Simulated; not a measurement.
# VCd3, r2SCAN: a self-consistent calculation at fixed positions

Program: an electronic-structure code (development build), plane waves with its own PAW datasets. The cell is a known structure type with other elements put in, then strained and with its atoms displaced. It was generated, and needn't be a real material.

## Input

Lengths are in Å, energies in eV and positions fractional. Keys for the starting density, mixing and convergence are left out.

```yaml
crystal:
  lattice:
    - [4.424578, 0.003769, -0.027665]
    - [0.003769, 4.443193, 0.016704]
    - [-0.028024, 0.01692, 4.478308]
  atoms:
    - { symbol: V, position: [0.966145, 0.035828, 0.998054] }
    - { symbol: Cd, position: [0.071166, 0.567109, 0.423722] }
    - { symbol: Cd, position: [0.385075, 0.995365, 0.432683] }
    - { symbol: Cd, position: [0.532194, 0.538437, 0.085593] }
kpoints:
  mp_grid: { grid: [4, 4, 4], shift: [0.0, 0.0, 0.0] }
magnetization:
  spin_polarized: false
scf:
  occupations: { method: fermi_dirac }
  lower_state_search: "off"
hamiltonian:
  pseudopotentials: { kind: paw }
  xc: r2scan
basis:
  ecutwfc: 500
```

## Result

- Free energy: -27717.9669 eV per cell, -6929.4917 eV per atom (its zero depends on the PAW datasets)
- Energy extrapolated to zero smearing: -27717.9062 eV per cell
- Valence electrons: 73
- k-points at the start of the run: 36
- Spin: not polarised

Electrons near each atom are the smooth valence density's integral over a sphere (radii in Å: V 1.40, Cd 1.40). The spheres may overlap, only waves up to 11 Å⁻¹ are summed, and the values aren't ionic charges.

| Atom | Electrons |
|---|---|
| V 1 | 11.68 |
| Cd 2 | 19.01 |
| Cd 3 | 19.01 |
| Cd 4 | 18.89 |

Long-wave Fourier components of the smooth valence density, as its integral over the cell times exp(-iG·r), in electrons:

| h k l | d, Å | Re | Im |
|---|---|---|---|
| 0 0 1 | 4.478 | -5.09 | -22.7 |
| 0 1 0 | 4.443 | -4.42 | 8.82 |
| 1 0 0 | 4.424 | -3.48 | -12.4 |
| 1 0 -1 | 3.167 | 0.15 | 12.4 |
| 0 1 1 | 3.166 | -0.19 | 2.65 |
| 0 1 -1 | 3.142 | -9.21 | -11.6 |
| 1 1 0 | 3.138 | 1.96 | -4.95 |
| 1 -1 0 | 3.132 | -2.98 | -4.39 |
| 1 0 1 | 3.128 | -10.1 | 23.3 |
| 1 -1 -1 | 2.584 | 38.7 | 6.96 |
| 1 1 -1 | 2.574 | 33.1 | -6.80 |
| 1 1 1 | 2.566 | 29.4 | -3.49 |
| 1 -1 1 | 2.550 | 32.8 | 13.3 |
| 0 0 2 | 2.239 | 24.3 | 7.29 |

This state isn't known to be the ground state.
